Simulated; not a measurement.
# SiPt2, r2SCAN: a self-consistent calculation at fixed positions

Program: an electronic-structure code (development build), plane waves with its own PAW datasets. The cell is a known structure type with other elements put in, at an estimated volume. It was generated, and needn't be a real material.

## Input

Lengths are in Å, energies in eV and positions fractional. Keys for the starting density, mixing and convergence are left out.

```yaml
crystal:
  lattice:
    - [3.567676, 0.0, 0.0]
    - [-1.783838, 3.089699, 0.0]
    - [0.0, 0.0, 5.59325]
  atoms:
    - { symbol: Si, position: [0.0, 0.0, 0.0] }
    - { symbol: Pt, position: [0.33333, 0.66667, 0.265] }
    - { symbol: Pt, position: [0.66667, 0.33333, 0.735] }
kpoints:
  mp_grid: { grid: [6, 6, 3], shift: [0.0, 0.0, 0.5] }
magnetization:
  spin_polarized: false
scf:
  occupations: { method: cold, width: 0.0245 }
  lower_state_search: "off"
hamiltonian:
  pseudopotentials: { kind: paw }
  xc: r2scan
basis:
  ecutwfc: 500
```

## Result

- Free energy: -25712.5355 eV per cell, -8570.8452 eV per atom (its zero depends on the PAW datasets)
- Energy extrapolated to zero smearing: -25712.5355 eV per cell
- Valence electrons: 40
- k-points at the start of the run: 17
- Spin: not polarised

Electrons near each atom are the smooth valence density's integral over a sphere (radii in Å: Si 1.40, Pt 1.40). The spheres may overlap, only waves up to 11 Å⁻¹ are summed, and the values aren't ionic charges.

| Atom | Electrons |
|---|---|
| Si 1 | 3.41 |
| Pt 2 | 16.83 |
| Pt 3 | 16.83 |

Long-wave Fourier components of the smooth valence density, as the integral over the cell of the density times exp(-iG·r), in electrons:

| h k l | d, Å | Re | Im |
|---|---|---|---|
| 0 0 1 | 5.593 | -0.13 | 0.00 |
| 1 0 0 | 3.090 | -10.1 | 0.00 |
| 1 -1 0 | 3.090 | -10.1 | 0.00 |
| 0 1 0 | 3.090 | -10.1 | 0.00 |
| 0 0 2 | 2.797 | -19.2 | 0.00 |
| 1 0 1 | 2.704 | -15.4 | 0.00 |
| 1 0 -1 | 2.704 | 18.4 | 0.00 |
| 1 -1 1 | 2.704 | 18.4 | 0.00 |
| 1 -1 -1 | 2.704 | -15.4 | 0.00 |
| 0 1 1 | 2.704 | 18.4 | 0.00 |
| 0 1 -1 | 2.704 | -15.4 | 0.00 |
| 0 1 2 | 2.073 | 4.60 | 0.00 |
| 0 1 -2 | 2.073 | 8.86 | 0.00 |
| 1 0 2 | 2.073 | 8.86 | 0.00 |

This state isn't known to be the ground state.
